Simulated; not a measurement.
# Ga2Na2P4K4, PBEsol: a self-consistent calculation at fixed positions

Program: an electronic-structure code (development build), plane waves with its own PAW datasets. The cell is a slab in vacuum. It was generated, and needn't be a real material.

## Input

Lengths are in Å, energies in eV and positions fractional. Keys for the starting density, mixing and convergence are left out.

```yaml
crystal:
  lattice:
    - [8.53152, 0.0, 0.0]
    - [2.574285, -6.033386, 0.0]
    - [0.0, 0.0, 19.89754775]
  atoms:
    - { symbol: Ga, position: [0.935946, 0.530774, 0.42866815] }
    - { symbol: Ga, position: [0.764203, 0.627467, 0.57547483] }
    - { symbol: Na, position: [0.748403, 0.135632, 0.57567321] }
    - { symbol: Na, position: [0.93476, 0.041562, 0.43239942] }
    - { symbol: P, position: [0.164968, 0.612334, 0.38085066] }
    - { symbol: P, position: [0.530185, 0.547803, 0.61914934] }
    - { symbol: P, position: [0.684527, 0.856474, 0.47187049] }
    - { symbol: P, position: [0.004226, 0.284956, 0.530076] }
    - { symbol: K, position: [0.551326, 0.474958, 0.45023977] }
    - { symbol: K, position: [0.122296, 0.689889, 0.5567927] }
    - { symbol: K, position: [0.297227, 0.083914, 0.40364519] }
    - { symbol: K, position: [0.381264, 0.059553, 0.59566997] }
kpoints:
  mp_grid: { grid: [3, 3, 1], shift: [0.0, 0.0, 0.0] }
magnetization:
  spin_polarized: false
scf:
  occupations: { method: fermi_dirac }
hamiltonian:
  pseudopotentials: { kind: paw }
  xc: pbesol
basis:
  ecutwfc: 420
efield:
  axis: 3
  dipole_correction: true
```

## Result

- Free energy: -19463.6414 eV per cell, -1621.9701 eV per atom (its zero depends on the PAW datasets)
- Energy extrapolated to zero smearing: -19463.5593 eV per cell
- Valence electrons: 100
- k-points at the start of the run: 5
- Spin: not polarised

Electrons near each atom are the smooth valence density's integral over a sphere (radii in Å: Ga 1.40, Na 1.40, P 1.39, K 1.40). The spheres may overlap, only waves up to 11 Å⁻¹ are summed, and the values aren't ionic charges.

| Atom | Electrons |
|---|---|
| Ga 1 | 11.98 |
| Ga 2 | 11.99 |
| Na 3 | 8.33 |
| Na 4 | 8.33 |
| P 5 | 4.21 |
| P 6 | 4.23 |
| P 7 | 4.36 |
| P 8 | 4.39 |
| K 9 | 7.84 |
| K 10 | 7.85 |
| K 11 | 7.83 |
| K 12 | 7.83 |

Long-wave Fourier components of the smooth valence density, as its integral over the cell times exp(-iG·r), in electrons:

| h k l | d, Å | Re | Im |
|---|---|---|---|
| 0 0 1 | 19.898 | -87.1 | 1.10 |
| 0 0 2 | 9.949 | 54.1 | -1.60 |
| 1 0 0 | 7.847 | 10.4 | 13.5 |
| 1 0 1 | 7.300 | -17.4 | -22.4 |
| 1 0 -1 | 7.300 | -3.37 | -4.90 |
| 0 0 3 | 6.633 | -14.8 | 1.16 |
| 1 0 2 | 6.161 | 20.2 | 26.1 |
| 1 0 -2 | 6.161 | -0.46 | 0.47 |
| 1 1 0 | 6.071 | -9.15 | -6.01 |
| 0 1 0 | 6.033 | -8.79 | 4.94 |
| 1 1 1 | 5.807 | 9.18 | 5.92 |
| 1 1 -1 | 5.807 | 6.38 | 4.37 |
| 0 1 1 | 5.774 | 5.80 | -3.41 |
| 0 1 -1 | 5.774 | 9.65 | -5.07 |

This state isn't known to be the ground state.
